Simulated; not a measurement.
# S2Au2, a composed functional: a self-consistent calculation at fixed positions

Program: an electronic-structure code (development build), plane waves with its own PAW datasets. The cell is a known structure type with other elements put in, at an estimated volume, with no exact symmetry. It was generated, and needn't be a real material.

## Input

Lengths are in Å, energies in eV and positions fractional. Keys for the starting density, mixing and convergence are left out.

```yaml
crystal:
  lattice:
    - [0.00055851, 3.56862646, 0.00265117]
    - [4.03307332, -1.78367707, 0.0042819]
    - [1.66144441, -0.00409274, -5.78416378]
  atoms:
    - { symbol: S, position: [0.215451, 0.365643, 0.23255] }
    - { symbol: S, position: [0.801815, 0.684667, 0.740869] }
    - { symbol: Au, position: [0.472853, 0.99636, 0.485127] }
    - { symbol: Au, position: [0.955499, 0.985926, 0.025556] }
kpoints:
  mp_grid: { grid: [6, 5, 3], shift: [0.0, 0.5, 0.5] }
magnetization:
  spin_polarized: false
scf:
  occupations: { method: fermi_dirac }
  lower_state_search: "off"
hamiltonian:
  pseudopotentials: { kind: paw }
  xc: { exchange: { b88: 0.68, pbe: 0.32 }, correlation: pbe }
basis:
  ecutwfc: 420
```

## Result

- Free energy: -28163.1231 eV per cell, -7040.7808 eV per atom (its zero depends on the PAW datasets)
- Energy extrapolated to zero smearing: -28163.1119 eV per cell
- Valence electrons: 50
- k-points at the start of the run: 46
- Spin: not polarised

Electrons near each atom are the smooth valence density's integral over a sphere (radii in Å: S 1.32, Au 1.40). The spheres may overlap, only waves up to 11 Å⁻¹ are summed, and the values aren't ionic charges.

| Atom | Electrons |
|---|---|
| S 1 | 5.39 |
| S 2 | 5.31 |
| Au 3 | 17.83 |
| Au 4 | 17.94 |

Long-wave Fourier components of the smooth valence density, as its integral over the cell times exp(-iG·r), in electrons:

| h k l | d, Å | Re | Im |
|---|---|---|---|
| 0 0 1 | 5.787 | 0.14 | -4.13 |
| 0 1 0 | 3.878 | 24.1 | 2.12 |
| 0 1 1 | 3.730 | -5.69 | -2.15 |
| 1 0 0 | 3.243 | 1.27 | 1.23 |
| 1 -1 0 | 3.241 | 3.73 | 0.91 |
| 1 -1 -1 | 2.979 | 18.8 | 4.55 |
| 1 0 1 | 2.977 | 17.9 | 4.25 |
| 0 0 2 | 2.893 | 17.1 | -2.28 |
| 0 1 -1 | 2.877 | 3.51 | 2.61 |
| 0 1 2 | 2.702 | 22.7 | -0.26 |
| 1 0 -1 | 2.701 | 24.1 | 4.79 |
| 1 -1 1 | 2.697 | 23.9 | 3.43 |
| 1 -1 -2 | 2.295 | -3.01 | 4.76 |
| 1 0 2 | 2.292 | -0.30 | -3.51 |

This state isn't known to be the ground state.
